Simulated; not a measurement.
# H4S2, a composed functional: a self-consistent calculation at fixed positions

Program: an electronic-structure code (development build), plane waves with its own PAW datasets. The cell is a known structure type with other elements put in, at an estimated volume, with no exact symmetry. It was generated, and needn't be a real material.

## Input

Lengths are in Å, energies in eV and positions fractional. Keys for the starting density, mixing and convergence are left out.

```yaml
crystal:
  lattice:
    - [-2.93288215, 6.02726461, 3.01279085]
    - [2.73848215, -0.03555427, 2.88949939]
    - [2.77645959, 2.97218688, -0.07353172]
  atoms:
    - { symbol: H, position: [0.131847, 0.442779, 0.261903] }
    - { symbol: H, position: [0.643633, 0.895024, 0.276412] }
    - { symbol: H, position: [0.351249, 0.155673, 0.820977] }
    - { symbol: H, position: [0.869815, 0.666109, 0.76703] }
    - { symbol: S, position: [0.964144, 0.993322, 0.031224] }
    - { symbol: S, position: [0.504834, 0.505719, 0.98146] }
kpoints:
  mp_grid: { grid: [3, 5, 5], shift: [0.0, 0.0, 0.0] }
magnetization:
  spin_polarized: false
scf:
  occupations: { method: methfessel_paxton, width: 0.0128 }
  lower_state_search: "off"
hamiltonian:
  pseudopotentials: { kind: paw }
  xc: { exchange: rpw86, correlation: lyp }
basis:
  ecutwfc: 420
```

## Result

- Free energy: -1890.9028 eV per cell, -315.1505 eV per atom (its zero depends on the PAW datasets)
- Energy extrapolated to zero smearing: -1890.9028 eV per cell
- Valence electrons: 16
- k-points at the start of the run: 38
- Spin: not polarised

Electrons near each atom are the smooth valence density's integral over a sphere (radii in Å: H 0.66, S 1.32). The spheres may overlap, only waves up to 11 Å⁻¹ are summed, and the values aren't ionic charges.

| Atom | Electrons |
|---|---|
| H 1 | 0.41 |
| H 2 | 0.42 |
| H 3 | 0.42 |
| H 4 | 0.42 |
| S 5 | 4.80 |
| S 6 | 4.79 |

Long-wave Fourier components of the smooth valence density, as the integral over the cell of the density times exp(-iG·r), in electrons:

| h k l | d, Å | Re | Im |
|---|---|---|---|
| 1 0 0 | 6.884 | -0.01 | 1.25 |
| 1 0 1 | 3.591 | -0.05 | -0.37 |
| 0 1 0 | 3.515 | -0.08 | 0.45 |
| 2 0 0 | 3.442 | 5.45 | 1.18 |
| 0 0 1 | 3.404 | 6.14 | -0.29 |
| 0 1 1 | 3.356 | 0.14 | -0.83 |
| 1 -1 0 | 3.342 | 5.99 | 0.56 |
| 1 1 1 | 3.288 | 5.87 | 0.37 |
| 2 0 1 | 3.001 | 2.81 | 1.29 |
| 1 1 0 | 2.955 | 2.74 | 1.11 |
| 1 -1 -1 | 2.803 | 2.46 | -0.37 |
| 1 0 -1 | 2.699 | -0.23 | 0.92 |
| 2 1 1 | 2.687 | -0.09 | 0.57 |
| 2 -1 0 | 2.669 | -0.34 | 0.91 |

This state isn't known to be the ground state.
